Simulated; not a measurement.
# B2Rh6Dy2, r2SCAN: a self-consistent calculation at fixed positions

Program: an electronic-structure code (development build), plane waves with its own PAW datasets. The cell matches entry 1511092 of the Crystallography Open Database, at 0.974 times its volume per atom.

## Input

Lengths are in Å, energies in eV and positions fractional. Keys for the starting density, mixing and convergence are left out.

```yaml
crystal:
  lattice:
    - [4.13142865, 0.0, 0.0]
    - [0.0, 8.26285729, 0.0]
    - [0.0, 0.0, 4.13142865]
  atoms:
    - { symbol: B, position: [0.5, 0.25, 0.5], spin: 0.0 }
    - { symbol: B, position: [0.5, 0.75, 0.5], spin: 0.0 }
    - { symbol: Rh, position: [0.0, 0.25, 0.5], spin: 1.0 }
    - { symbol: Rh, position: [0.0, 0.75, 0.5], spin: -1.0 }
    - { symbol: Rh, position: [0.5, 0.0, 0.5], spin: 1.0 }
    - { symbol: Rh, position: [0.5, 0.5, 0.5], spin: -1.0 }
    - { symbol: Rh, position: [0.5, 0.25, 0.0], spin: 1.0 }
    - { symbol: Rh, position: [0.5, 0.75, 0.0], spin: -1.0 }
    - { symbol: Dy, position: [0.0, 0.0, 0.0], spin: 5.0 }
    - { symbol: Dy, position: [0.0, 0.5, 0.0], spin: -5.0 }
kpoints:
  mp_grid: { grid: [4, 2, 4], shift: [0.0, 0.0, 0.0] }
magnetization:
  spin_polarized: true
scf:
  occupations: { method: cold, width: 0.0147 }
hamiltonian:
  pseudopotentials: { kind: paw }
  xc: r2scan
basis:
  ecutwfc: 500
```

## Result

- Free energy: -60049.1101 eV per cell, -6004.9110 eV per atom (its zero depends on the PAW datasets)
- Energy extrapolated to zero smearing: -60049.1100 eV per cell
- Valence electrons: 148
- k-points at the start of the run: 20 (the crystal's symmetry wasn't imposed)
- Spin: collinear
- Total spin moment of the cell: about 0.2 μB

Electrons near each atom are the smooth valence density's integral over a sphere (radii in Å: B 1.15, Rh 1.40, Dy 1.40). The spheres may overlap, only waves up to 11 Å⁻¹ are summed, and the values aren't ionic charges. The spin moments are the program's own, from other spheres that don't overlap.

| Atom | Electrons | Spin moment, μB |
|---|---|---|
| B 1 | 3.55 | 0.00 |
| B 2 | 3.55 | 0.00 |
| Rh 3 | 16.61 | 0.04 |
| Rh 4 | 16.61 | 0.04 |
| Rh 5 | 16.61 | 0.03 |
| Rh 6 | 16.61 | 0.03 |
| Rh 7 | 16.61 | 0.03 |
| Rh 8 | 16.61 | 0.03 |
| Dy 9 | 17.89 | 4.98 |
| Dy 10 | 17.89 | -4.99 |

Long-wave Fourier components of the smooth valence density, as its integral over the cell times exp(-iG·r), in electrons:

| h k l | d, Å | Re | Im |
|---|---|---|---|
| 1 0 1 | 2.921 | 6.08 | 0.00 |
| 1 0 -1 | 2.921 | 6.08 | 0.00 |
| 0 2 1 | 2.921 | 6.10 | 0.00 |
| 0 2 -1 | 2.921 | 6.10 | 0.00 |
| 1 2 0 | 2.921 | 6.08 | 0.00 |
| 1 -2 0 | 2.921 | 6.08 | 0.00 |
| 1 2 1 | 2.385 | 69.8 | 0.00 |
| 1 2 -1 | 2.385 | 69.8 | 0.00 |
| 1 -2 1 | 2.385 | 69.8 | 0.00 |
| 1 -2 -1 | 2.385 | 69.8 | 0.00 |
| 0 3 1 | 2.292 | -0.03 | 0.00 |
| 0 3 -1 | 2.292 | 0.03 | 0.00 |
| 0 0 2 | 2.066 | 60.7 | 0.00 |
| 2 0 0 | 2.066 | 60.7 | 0.00 |

This state isn't known to be the ground state. An open f shell has many self-consistent states, and a run often ends in a higher one.
